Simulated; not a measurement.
# Cd2Ti2O6, PBE: a self-consistent calculation at fixed positions

Program: an electronic-structure code (development build), plane waves with its own PAW datasets. The cell is strained, with displaced atoms. It was generated, and needn't be a real material.

## Input

Lengths are in Å, energies in eV and positions fractional. Keys for the starting density, mixing and convergence are left out.

```yaml
crystal:
  lattice:
    - [2.34708, -1.784817, -4.325091]
    - [-0.035014, 2.896538, -4.29955]
    - [3.482913, 1.770242, 4.362109]
  atoms:
    - { symbol: Cd, position: [0.331109, 0.348762, 0.021074] }
    - { symbol: Cd, position: [0.650667, 0.661956, 0.966146] }
    - { symbol: Ti, position: [0.158815, 0.152372, 0.458914] }
    - { symbol: Ti, position: [0.846865, 0.834136, 0.530361] }
    - { symbol: O, position: [0.532974, 0.96638, 0.767209] }
    - { symbol: O, position: [0.259196, 0.547376, 0.771053] }
    - { symbol: O, position: [0.964936, 0.25958, 0.75509] }
    - { symbol: O, position: [0.440349, 0.030884, 0.215226] }
    - { symbol: O, position: [0.726884, 0.460664, 0.216923] }
    - { symbol: O, position: [0.028012, 0.7505, 0.232124] }
kpoints:
  mp_grid: { grid: [4, 4, 4], shift: [0.5, 0.5, 0.0] }
magnetization:
  spin_polarized: false
scf:
  occupations: { method: fermi_dirac }
  lower_state_search: "off"
hamiltonian:
  pseudopotentials: { kind: paw }
  xc: pbe
basis:
  ecutwfc: 420
```

## Result

- Free energy: -24911.5961 eV per cell, -2491.1596 eV per atom (its zero depends on the PAW datasets)
- Energy extrapolated to zero smearing: -24911.5853 eV per cell
- Valence electrons: 100
- k-points at the start of the run: 32
- Spin: not polarised

Electrons near each atom are the smooth valence density's integral over a sphere (radii in Å: Cd 1.40, Ti 1.40, O 0.95). The spheres may overlap, only waves up to 11 Å⁻¹ are summed, and the values aren't ionic charges.

| Atom | Electrons |
|---|---|
| Cd 1 | 19.69 |
| Cd 2 | 19.69 |
| Ti 3 | 10.89 |
| Ti 4 | 10.82 |
| O 5 | 5.70 |
| O 6 | 5.72 |
| O 7 | 5.70 |
| O 8 | 5.70 |
| O 9 | 5.71 |
| O 10 | 5.70 |

Long-wave Fourier components of the smooth valence density, as its integral over the cell times exp(-iG·r), in electrons:

| h k l | d, Å | Re | Im |
|---|---|---|---|
| 0 0 1 | 4.988 | 19.2 | 0.91 |
| 1 0 0 | 4.355 | -8.20 | -1.84 |
| 1 1 -1 | 4.324 | -8.11 | 0.48 |
| 0 1 0 | 4.311 | -8.35 | 1.35 |
| 1 0 -1 | 3.900 | -24.1 | 0.03 |
| 0 1 -1 | 3.881 | -23.6 | 1.37 |
| 1 1 0 | 3.832 | -23.7 | -1.36 |
| 1 1 -2 | 2.896 | -23.0 | 1.58 |
| 1 0 1 | 2.886 | -24.1 | -1.77 |
| 0 1 1 | 2.867 | -23.1 | -0.88 |
| 1 -1 0 | 2.626 | 26.8 | 0.69 |
| 2 1 -1 | 2.617 | 25.6 | 0.56 |
| 1 2 -1 | 2.592 | 25.7 | -0.42 |
| 1 0 -2 | 2.507 | -4.71 | 0.27 |

This state isn't known to be the ground state.
